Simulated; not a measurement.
# N4B2Li6, a composed functional: a self-consistent calculation at fixed positions

Program: an electronic-structure code (development build), plane waves with its own PAW datasets. The cell is strained, with displaced atoms. It was generated, and needn't be a real material.

## Input

Lengths are in Å, energies in eV and positions fractional. Keys for the starting density, mixing and convergence are left out.

```yaml
crystal:
  lattice:
    - [4.695342, -0.124457, 0.025936]
    - [-0.124457, 4.659085, -0.002576]
    - [0.029375, -0.002917, 5.193494]
  atoms:
    - { symbol: "N", position: [0.206913, 0.203952, 0.009342] }
    - { symbol: "N", position: [0.298612, 0.701145, 0.491602] }
    - { symbol: "N", position: [0.773621, 0.806354, 0.013824] }
    - { symbol: "N", position: [0.716889, 0.28415, 0.507856] }
    - { symbol: B, position: [0.006016, 0.003574, 0.997752] }
    - { symbol: B, position: [0.504236, 0.515114, 0.497452] }
    - { symbol: Li, position: [0.997759, 0.987384, 0.493318] }
    - { symbol: Li, position: [0.501796, 0.514402, 0.016012] }
    - { symbol: Li, position: [0.018818, 0.48175, 0.255681] }
    - { symbol: Li, position: [0.98941, 0.491749, 0.755291] }
    - { symbol: Li, position: [0.491026, 0.017654, 0.238911] }
    - { symbol: Li, position: [0.486037, 0.006568, 0.759032] }
kpoints:
  mp_grid: { grid: [4, 4, 4], shift: [0.0, 0.0, 0.5] }
magnetization:
  spin_polarized: false
scf:
  occupations: { method: fermi_dirac }
  lower_state_search: "off"
hamiltonian:
  pseudopotentials: { kind: paw }
  xc: { exchange: rpw86, correlation: lyp }
basis:
  ecutwfc: 420
```

## Result

- Free energy: -3121.7716 eV per cell, -260.1476 eV per atom (its zero depends on the PAW datasets)
- Energy extrapolated to zero smearing: -3121.7716 eV per cell
- Valence electrons: 44
- k-points at the start of the run: 32
- Spin: not polarised

Electrons near each atom are the smooth valence density's integral over a sphere (radii in Å: N 1.02, B 1.15, Li 1.40). The spheres may overlap, only waves up to 11 Å⁻¹ are summed, and the values aren't ionic charges.

| Atom | Electrons |
|---|---|
| N 1 | 5.24 |
| N 2 | 5.16 |
| N 3 | 5.10 |
| N 4 | 4.98 |
| B 5 | 4.45 |
| B 6 | 3.95 |
| Li 7 | 3.14 |
| Li 8 | 3.52 |
| Li 9 | 3.35 |
| Li 10 | 3.21 |
| Li 11 | 3.44 |
| Li 12 | 3.30 |

Long-wave Fourier components of the smooth valence density, as its integral over the cell times exp(-iG·r), in electrons:

| h k l | d, Å | Re | Im |
|---|---|---|---|
| 0 0 1 | 5.193 | 0.28 | -1.04 |
| 1 0 0 | 4.690 | -0.45 | -0.13 |
| 0 1 0 | 4.654 | 0.54 | -0.42 |
| 1 0 1 | 3.500 | 1.89 | -0.04 |
| 0 1 -1 | 3.467 | 3.63 | -0.16 |
| 0 1 1 | 3.465 | 4.15 | -0.18 |
| 1 0 -1 | 3.462 | 3.03 | -0.19 |
| 1 -1 0 | 3.395 | -0.10 | 1.35 |
| 1 1 0 | 3.219 | -0.31 | -0.70 |
| 1 -1 1 | 2.853 | 13.3 | -0.67 |
| 1 -1 -1 | 2.831 | 11.9 | 0.96 |
| 1 1 1 | 2.745 | -12.2 | -0.32 |
| 1 1 -1 | 2.727 | -12.9 | -0.63 |
| 0 0 2 | 2.597 | 10.7 | -0.82 |

This state isn't known to be the ground state.
